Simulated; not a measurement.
# Pt4Sr2Cd8, PBE: a self-consistent calculation at fixed positions

Program: an electronic-structure code (development build), plane waves with its own PAW datasets. The cell is strained, with displaced atoms. It was generated, and needn't be a real material.

## Input

Lengths are in Å, energies in eV and positions fractional. Keys for the starting density, mixing and convergence are left out.

```yaml
crystal:
  lattice:
    - [8.043573, 0.149497, 0.135926]
    - [0.149497, 8.027477, -0.018041]
    - [0.073975, -0.009819, 4.515494]
  atoms:
    - { symbol: Pt, position: [0.24619, 0.276785, 0.973383] }
    - { symbol: Pt, position: [0.229212, 0.790125, 0.492542] }
    - { symbol: Pt, position: [0.710781, 0.715133, 0.969523] }
    - { symbol: Pt, position: [0.776747, 0.223044, 0.515189] }
    - { symbol: Sr, position: [0.987449, 0.000871, 0.970851] }
    - { symbol: Sr, position: [0.485179, 0.500698, 0.543172] }
    - { symbol: Cd, position: [0.838671, 0.415282, 0.02629] }
    - { symbol: Cd, position: [0.090546, 0.351922, 0.520655] }
    - { symbol: Cd, position: [0.14967, 0.602056, 0.995182] }
    - { symbol: Cd, position: [0.904628, 0.65273, 0.521595] }
    - { symbol: Cd, position: [0.324571, 0.101253, 0.515226] }
    - { symbol: Cd, position: [0.59398, 0.150858, 0.029475] }
    - { symbol: Cd, position: [0.647743, 0.892174, 0.548749] }
    - { symbol: Cd, position: [0.406211, 0.84462, 0.998891] }
kpoints:
  mp_grid: { grid: [3, 3, 4], shift: [0.0, 0.5, 0.0] }
magnetization:
  spin_polarized: false
scf:
  occupations: { method: fermi_dirac }
  lower_state_search: "off"
hamiltonian:
  pseudopotentials: { kind: paw }
  xc: pbe
basis:
  ecutwfc: 420
```

## Result

- Free energy: -123220.6969 eV per cell, -8801.4784 eV per atom (its zero depends on the PAW datasets)
- Energy extrapolated to zero smearing: -123220.6159 eV per cell
- Valence electrons: 252
- k-points at the start of the run: 19
- Spin: not polarised

Electrons near each atom are the smooth valence density's integral over a sphere (radii in Å: Pt 1.40, Sr 1.40, Cd 1.40). The spheres may overlap, only waves up to 11 Å⁻¹ are summed, and the values aren't ionic charges.

| Atom | Electrons |
|---|---|
| Pt 1 | 17.11 |
| Pt 2 | 17.05 |
| Pt 3 | 17.19 |
| Pt 4 | 16.99 |
| Sr 5 | 8.06 |
| Sr 6 | 8.06 |
| Cd 7 | 18.92 |
| Cd 8 | 19.03 |
| Cd 9 | 18.90 |
| Cd 10 | 18.94 |
| Cd 11 | 18.97 |
| Cd 12 | 18.83 |
| Cd 13 | 18.99 |
| Cd 14 | 18.97 |

Long-wave Fourier components of the smooth valence density, as its integral over the cell times exp(-iG·r), in electrons:

| h k l | d, Å | Re | Im |
|---|---|---|---|
| 1 0 0 | 8.036 | 2.69 | -1.17 |
| 0 1 0 | 8.023 | -1.45 | 2.47 |
| 1 1 0 | 5.787 | -49.9 | -9.01 |
| 1 -1 0 | 5.575 | -46.2 | 1.84 |
| 0 0 1 | 4.514 | 0.37 | 14.7 |
| 2 0 0 | 4.018 | -40.4 | -6.91 |
| 0 2 0 | 4.012 | -38.0 | -0.39 |
| 1 0 1 | 3.993 | -13.8 | 2.81 |
| 0 1 -1 | 3.943 | -8.26 | 0.30 |
| 0 1 1 | 3.925 | -17.5 | 2.84 |
| 1 0 -1 | 3.880 | -13.0 | 2.34 |
| 2 1 0 | 3.648 | -2.88 | 3.61 |
| 1 2 0 | 3.644 | 6.09 | -0.44 |
| 1 1 1 | 3.594 | 5.75 | -9.56 |

This state isn't known to be the ground state.
